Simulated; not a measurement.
# F6KVCs2, PBE: a self-consistent calculation at fixed positions

Program: an electronic-structure code (development build), plane waves with its own PAW datasets. The cell is strained, with displaced atoms. It was generated, and needn't be a real material.

## Input

Lengths are in Å, energies in eV and positions fractional. Keys for the starting density, mixing and convergence are left out.

```yaml
crystal:
  lattice:
    - [-0.025946, 4.602889, 4.680381]
    - [4.701639, 0.114198, 4.540236]
    - [4.789595, 4.550702, 0.026241]
  atoms:
    - { symbol: F, position: [0.772203, 0.196043, 0.246454] }
    - { symbol: F, position: [0.211551, 0.79658, 0.215256] }
    - { symbol: F, position: [0.186042, 0.815003, 0.737496] }
    - { symbol: F, position: [0.811104, 0.205608, 0.773503] }
    - { symbol: F, position: [0.189264, 0.188123, 0.8298] }
    - { symbol: F, position: [0.820348, 0.821302, 0.171503] }
    - { symbol: K, position: [0.518184, 0.551585, 0.481096] }
    - { symbol: V, position: [0.992233, 0.007083, 0.999803] }
    - { symbol: Cs, position: [0.217766, 0.219987, 0.272243] }
    - { symbol: Cs, position: [0.757718, 0.775917, 0.722889] }
kpoints:
  mp_grid: { grid: [4, 4, 4], shift: [0.0, 0.5, 0.0] }
magnetization:
  spin_polarized: false
scf:
  occupations: { method: fermi_dirac }
  lower_state_search: "off"
hamiltonian:
  pseudopotentials: { kind: paw }
  xc: pbe
basis:
  ecutwfc: 420
```

## Result

- Free energy: -20651.5325 eV per cell, -2065.1532 eV per atom (its zero depends on the PAW datasets)
- Energy extrapolated to zero smearing: -20651.3751 eV per cell
- Valence electrons: 82
- k-points at the start of the run: 32
- Spin: not polarised

Electrons near each atom are the smooth valence density's integral over a sphere (radii in Å: F 0.96, K 1.40, V 1.40, Cs 1.40). The spheres may overlap, only waves up to 11 Å⁻¹ are summed, and the values aren't ionic charges.

| Atom | Electrons |
|---|---|
| F 1 | 6.69 |
| F 2 | 6.72 |
| F 3 | 6.69 |
| F 4 | 6.75 |
| F 5 | 6.78 |
| F 6 | 6.85 |
| K 7 | 7.86 |
| V 8 | 14.18 |
| Cs 9 | 6.70 |
| Cs 10 | 6.70 |

Long-wave Fourier components of the smooth valence density, as its integral over the cell times exp(-iG·r), in electrons:

| h k l | d, Å | Re | Im |
|---|---|---|---|
| 1 0 0 | 5.421 | 18.1 | 1.39 |
| 1 1 1 | 5.384 | 10.3 | 1.81 |
| 0 0 1 | 5.335 | 10.2 | -0.81 |
| 0 1 0 | 5.204 | 20.0 | 1.44 |
| 0 1 1 | 4.757 | 19.4 | -2.42 |
| 1 1 0 | 4.594 | 23.2 | -3.00 |
| 1 0 1 | 4.517 | 19.7 | 1.75 |
| 1 0 -1 | 3.346 | 14.3 | -2.41 |
| 1 1 2 | 3.299 | 10.5 | -3.16 |
| 2 1 1 | 3.282 | 12.9 | 4.47 |
| 1 2 1 | 3.264 | 12.4 | -3.80 |
| 1 -1 0 | 3.253 | 13.7 | 1.46 |
| 0 1 -1 | 3.163 | 13.0 | -2.99 |
| 0 1 2 | 2.866 | 7.22 | -0.28 |

This state isn't known to be the ground state.
